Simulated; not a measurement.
# SO4Zn, PBE: a self-consistent calculation at fixed positions

Program: an electronic-structure code (development build), plane waves with its own PAW datasets. The cell is strained, with displaced atoms. It was generated, and needn't be a real material.

## Input

Lengths are in Å, energies in eV and positions fractional. Keys for the starting density, mixing and convergence are left out.

```yaml
crystal:
  lattice:
    - [-0.105843, 3.717976, 3.638025]
    - [3.45824, -0.111979, 3.644161]
    - [3.338373, 3.604245, 0.007888]
  atoms:
    - { symbol: S, position: [0.003029, 0.986424, 0.010326] }
    - { symbol: O, position: [0.899598, 0.850137, 0.89143] }
    - { symbol: O, position: [0.853593, 0.877453, 0.367492] }
    - { symbol: O, position: [0.388238, 0.864495, 0.892363] }
    - { symbol: O, position: [0.890988, 0.371213, 0.870495] }
    - { symbol: Zn, position: [0.73614, 0.766964, 0.749154] }
kpoints:
  mp_grid: { grid: [4, 4, 5], shift: [0.5, 0.0, 0.0] }
magnetization:
  spin_polarized: false
scf:
  occupations: { method: fermi_dirac }
  lower_state_search: "off"
hamiltonian:
  pseudopotentials: { kind: paw }
  xc: pbe
basis:
  ecutwfc: 420
```

## Result

- Free energy: -6481.4215 eV per cell, -1080.2369 eV per atom (its zero depends on the PAW datasets)
- Energy extrapolated to zero smearing: -6481.4215 eV per cell
- Valence electrons: 42
- k-points at the start of the run: 40
- Spin: not polarised

Electrons near each atom are the smooth valence density's integral over a sphere (radii in Å: S 1.32, O 0.95, Zn 1.40). The spheres may overlap, only waves up to 11 Å⁻¹ are summed, and the values aren't ionic charges.

| Atom | Electrons |
|---|---|
| S 1 | 9.01 |
| O 2 | 6.16 |
| O 3 | 6.23 |
| O 4 | 6.10 |
| O 5 | 5.88 |
| Zn 6 | 16.21 |

Long-wave Fourier components of the smooth valence density, as its integral over the cell times exp(-iG·r), in electrons:

| h k l | d, Å | Re | Im |
|---|---|---|---|
| 0 1 0 | 4.245 | 11.1 | 17.9 |
| 1 0 0 | 4.234 | 10.1 | 16.7 |
| 1 1 1 | 4.070 | 10.8 | -16.4 |
| 0 0 1 | 4.057 | 11.4 | 15.7 |
| 1 0 1 | 3.711 | -4.53 | -1.11 |
| 1 1 0 | 3.637 | -7.22 | 0.32 |
| 0 1 1 | 3.446 | -5.74 | 0.96 |
| 1 -1 0 | 2.609 | 9.06 | 1.83 |
| 2 1 1 | 2.599 | 9.24 | 3.06 |
| 0 1 -1 | 2.597 | 9.03 | 1.39 |
| 1 2 1 | 2.507 | 8.91 | -0.55 |
| 1 0 -1 | 2.497 | 8.86 | -0.45 |
| 1 1 2 | 2.450 | 8.82 | -1.16 |
| 1 -1 1 | 2.260 | -4.75 | 0.96 |

This state isn't known to be the ground state.
